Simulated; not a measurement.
# ReZnSr2O6, LDA +U with spin-orbit coupling: a self-consistent calculation at fixed positions

Program: an electronic-structure code (development build), plane waves with its own PAW datasets. The cell is a known structure type with other elements put in, at an estimated volume. It was generated, and needn't be a real material.

## Input

Lengths are in Å, energies in eV and positions fractional. Keys for the starting density, mixing and convergence are left out.

```yaml
crystal:
  lattice:
    - [0.0, 4.06211092, 4.06211092]
    - [4.06211092, 0.0, 4.06211092]
    - [4.06211092, 4.06211092, 0.0]
  atoms:
    - { symbol: Re, position: [0.0, 0.0, 0.0] }
    - { symbol: Zn, position: [0.5, 0.5, 0.5] }
    - { symbol: Sr, position: [0.25, 0.25, 0.25] }
    - { symbol: Sr, position: [0.75, 0.75, 0.75] }
    - { symbol: O, position: [0.760948069, 0.239051931, 0.239051931] }
    - { symbol: O, position: [0.239051931, 0.760948069, 0.760948069] }
    - { symbol: O, position: [0.239051931, 0.760948069, 0.239051931] }
    - { symbol: O, position: [0.760948069, 0.239051931, 0.760948069] }
    - { symbol: O, position: [0.239051931, 0.239051931, 0.760948069] }
    - { symbol: O, position: [0.760948069, 0.760948069, 0.239051931] }
kpoints:
  mp_grid: { grid: [4, 4, 4], shift: [0.0, 0.0, 0.0] }
magnetization:
  noncollinear: true
  spin_orbit: true
scf:
  occupations: { method: fermi_dirac }
hamiltonian:
  pseudopotentials: { kind: paw_fr }
  xc: lda
  hubbard:
    projectors: all-electron-ortho-atomic
    sites: [{ species: Re, l: d, u_eff: 2.21 }]
basis:
  ecutwfc: 420
```

## Result

- Free energy: -24105.4006 eV per cell, -2410.5401 eV per atom (its zero depends on the PAW datasets)
- Energy extrapolated to zero smearing: -24105.3189 eV per cell
- Valence electrons: 83
- k-points at the start of the run: 8
- Spin: spinor wavefunctions, with every site's spin moment under 0.01 μB

Electrons near each atom are the smooth valence density's integral over a sphere (radii in Å: Re 1.40, Zn 1.40, Sr 1.40, O 0.95). The spheres may overlap, only waves up to 11 Å⁻¹ are summed, and the values aren't ionic charges.

| Atom | Electrons |
|---|---|
| Re 1 | 14.52 |
| Zn 2 | 11.45 |
| Sr 3 | 7.98 |
| Sr 4 | 7.98 |
| O 5 | 5.67 |
| O 6 | 5.67 |
| O 7 | 5.67 |
| O 8 | 5.67 |
| O 9 | 5.67 |
| O 10 | 5.67 |

Eigenvalues of the Hubbard occupation matrices (spin and orbital together):

- Re 1 5d: 0.40 0.40 0.42 0.42 0.42 0.42 0.58 0.58 0.58 0.58

Long-wave Fourier components of the smooth valence density, as its integral over the cell times exp(-iG·r), in electrons:

| h k l | d, Å | Re | Im |
|---|---|---|---|
| 0 0 1 | 4.691 | 3.33 | 0.00 |
| 0 1 0 | 4.691 | 3.33 | 0.00 |
| 1 0 0 | 4.691 | 3.33 | 0.00 |
| 1 1 1 | 4.691 | 3.33 | 0.00 |
| 0 1 1 | 4.062 | 17.9 | 0.00 |
| 1 0 1 | 4.062 | 17.9 | 0.00 |
| 1 1 0 | 4.062 | 17.9 | 0.00 |
| 1 2 1 | 2.872 | 16.0 | 0.00 |
| 2 1 1 | 2.872 | 16.0 | 0.00 |
| 0 1 -1 | 2.872 | 16.0 | 0.00 |
| 1 0 -1 | 2.872 | 16.0 | 0.00 |
| 1 1 2 | 2.872 | 16.0 | 0.00 |
| 1 -1 0 | 2.872 | 16.0 | 0.00 |
| 0 1 2 | 2.450 | -1.72 | 0.00 |

A later search on this cell and these settings reached a state 5.9 meV per atom lower, so the state above isn't the ground state.
